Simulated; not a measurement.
# F8Tl2AuHg2, r2SCAN: a self-consistent calculation at fixed positions

Program: an electronic-structure code (development build), plane waves with its own PAW datasets. The cell is a known structure type with other elements put in, at an estimated volume. It was generated, and needn't be a real material.

## Input

Lengths are in Å, energies in eV and positions fractional. Keys for the starting density, mixing and convergence are left out.

```yaml
crystal:
  lattice:
    - [4.91433, 2.911042, 0.0]
    - [4.91433, -2.911042, 0.0]
    - [2.791961, 0.0, -7.963672]
  atoms:
    - { symbol: F, position: [0.9177, 0.9177, 0.695] }
    - { symbol: F, position: [0.0823, 0.0823, 0.305] }
    - { symbol: Tl, position: [0.3982, 0.3982, 0.8356] }
    - { symbol: Tl, position: [0.6018, 0.6018, 0.1644] }
    - { symbol: Au, position: [0.0, 0.0, 0.0] }
    - { symbol: F, position: [0.3494, 0.3494, 0.494] }
    - { symbol: F, position: [0.6506, 0.6506, 0.506] }
    - { symbol: Hg, position: [0.134, 0.134, 0.5993] }
    - { symbol: Hg, position: [0.866, 0.866, 0.4007] }
    - { symbol: F, position: [0.8965, 0.3759, 0.8711] }
    - { symbol: F, position: [0.6241, 0.1035, 0.1289] }
    - { symbol: F, position: [0.1035, 0.6241, 0.1289] }
    - { symbol: F, position: [0.3759, 0.8965, 0.8711] }
kpoints:
  mp_grid: { grid: [4, 4, 3], shift: [0.0, 0.0, 0.5] }
magnetization:
  spin_polarized: false
scf:
  occupations: { method: fermi_dirac }
  lower_state_search: "off"
hamiltonian:
  pseudopotentials: { kind: paw }
  xc: r2scan
basis:
  ecutwfc: 500
```

## Result

- Free energy: -70210.2563 eV per cell, -5400.7889 eV per atom (its zero depends on the PAW datasets)
- Energy extrapolated to zero smearing: -70210.1922 eV per cell
- Valence electrons: 141
- k-points at the start of the run: 17
- Spin: not polarised

Electrons near each atom are the smooth valence density's integral over a sphere (radii in Å: F 0.96, Tl 1.40, Au 1.40, Hg 1.40). The spheres may overlap, only waves up to 11 Å⁻¹ are summed, and the values aren't ionic charges.

| Atom | Electrons |
|---|---|
| F 1 | 6.68 |
| F 2 | 6.68 |
| Tl 3 | 11.10 |
| Tl 4 | 11.10 |
| Au 5 | 18.18 |
| F 6 | 6.68 |
| F 7 | 6.68 |
| Hg 8 | 18.57 |
| Hg 9 | 18.57 |
| F 10 | 6.71 |
| F 11 | 6.71 |
| F 12 | 6.71 |
| F 13 | 6.71 |

Long-wave Fourier components of the smooth valence density, as its integral over the cell times exp(-iG·r), in electrons:

| h k l | d, Å | Re | Im |
|---|---|---|---|
| 0 0 1 | 7.964 | 0.08 | 0.00 |
| 0 1 0 | 4.931 | 26.1 | 0.00 |
| 1 0 0 | 4.931 | 26.1 | 0.00 |
| 1 1 1 | 4.749 | 31.6 | 0.00 |
| 1 1 0 | 4.638 | 15.9 | 0.00 |
| 0 1 1 | 4.567 | 12.6 | 0.00 |
| 1 0 1 | 4.567 | 12.6 | 0.00 |
| 0 0 2 | 3.982 | 16.7 | 0.00 |
| 0 1 -1 | 3.897 | -21.3 | 0.00 |
| 1 0 -1 | 3.897 | -21.3 | 0.00 |
| 1 1 2 | 3.683 | -9.69 | 0.00 |
| 1 1 -1 | 3.532 | 6.66 | 0.00 |
| 0 1 2 | 3.404 | 4.31 | 0.00 |
| 1 0 2 | 3.404 | 4.31 | 0.00 |

This state isn't known to be the ground state.
